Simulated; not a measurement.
# SbCl6Rb2, PBE: a self-consistent calculation at fixed positions

Program: an electronic-structure code (development build), plane waves with its own PAW datasets. The cell is strained, with displaced atoms. It was generated, and needn't be a real material.

## Input

Lengths are in Å, energies in eV and positions fractional. Keys for the starting density, mixing and convergence are left out.

```yaml
crystal:
  lattice:
    - [-0.01889, 5.052684, 5.067126]
    - [5.163452, -0.046426, 5.094663]
    - [5.152446, 5.069215, -0.035421]
  atoms:
    - { symbol: Sb, position: [0.02887, 0.973935, 0.989634] }
    - { symbol: Cl, position: [0.74736, 0.230758, 0.272217] }
    - { symbol: Cl, position: [0.221579, 0.772377, 0.222876] }
    - { symbol: Cl, position: [0.272038, 0.738265, 0.761908] }
    - { symbol: Cl, position: [0.768667, 0.203494, 0.80276] }
    - { symbol: Cl, position: [0.259267, 0.285345, 0.71792] }
    - { symbol: Cl, position: [0.781814, 0.778755, 0.183017] }
    - { symbol: Rb, position: [0.307357, 0.208998, 0.27245] }
    - { symbol: Rb, position: [0.773699, 0.769468, 0.750205] }
kpoints:
  mp_grid: { grid: [3, 3, 3], shift: [0.5, 0.5, 0.5] }
magnetization:
  spin_polarized: false
scf:
  occupations: { method: fermi_dirac }
  lower_state_search: "off"
hamiltonian:
  pseudopotentials: { kind: paw }
  xc: pbe
basis:
  ecutwfc: 420
```

## Result

- Free energy: -19506.2866 eV per cell, -2167.3652 eV per atom (its zero depends on the PAW datasets)
- Energy extrapolated to zero smearing: -19506.2362 eV per cell
- Valence electrons: 75
- k-points at the start of the run: 14
- Spin: not polarised

Electrons near each atom are the smooth valence density's integral over a sphere (radii in Å: Sb 1.40, Cl 1.28, Rb 1.40). The spheres may overlap, only waves up to 11 Å⁻¹ are summed, and the values aren't ionic charges.

| Atom | Electrons |
|---|---|
| Sb 1 | 13.44 |
| Cl 2 | 6.18 |
| Cl 3 | 6.37 |
| Cl 4 | 6.25 |
| Cl 5 | 6.32 |
| Cl 6 | 6.16 |
| Cl 7 | 6.34 |
| Rb 8 | 7.44 |
| Rb 9 | 7.44 |

Long-wave Fourier components of the smooth valence density, as its integral over the cell times exp(-iG·r), in electrons:

| h k l | d, Å | Re | Im |
|---|---|---|---|
| 0 1 0 | 5.941 | 17.6 | 2.19 |
| 0 0 1 | 5.924 | 15.3 | 1.14 |
| 1 0 0 | 5.898 | 12.5 | -1.80 |
| 1 1 1 | 5.869 | 14.5 | 0.48 |
| 0 1 1 | 5.167 | 9.54 | 4.05 |
| 1 1 0 | 5.098 | 10.7 | 7.44 |
| 1 0 1 | 5.084 | 11.5 | 3.41 |
| 1 -1 0 | 3.635 | 10.5 | -4.11 |
| 1 0 -1 | 3.632 | 11.8 | -0.10 |
| 1 2 1 | 3.626 | 10.9 | 2.79 |
| 0 1 -1 | 3.622 | 13.0 | 7.23 |
| 1 1 2 | 3.613 | 11.3 | 2.29 |
| 2 1 1 | 3.578 | 10.3 | -6.60 |
| 0 2 1 | 3.115 | 5.76 | 3.43 |

This state isn't known to be the ground state.
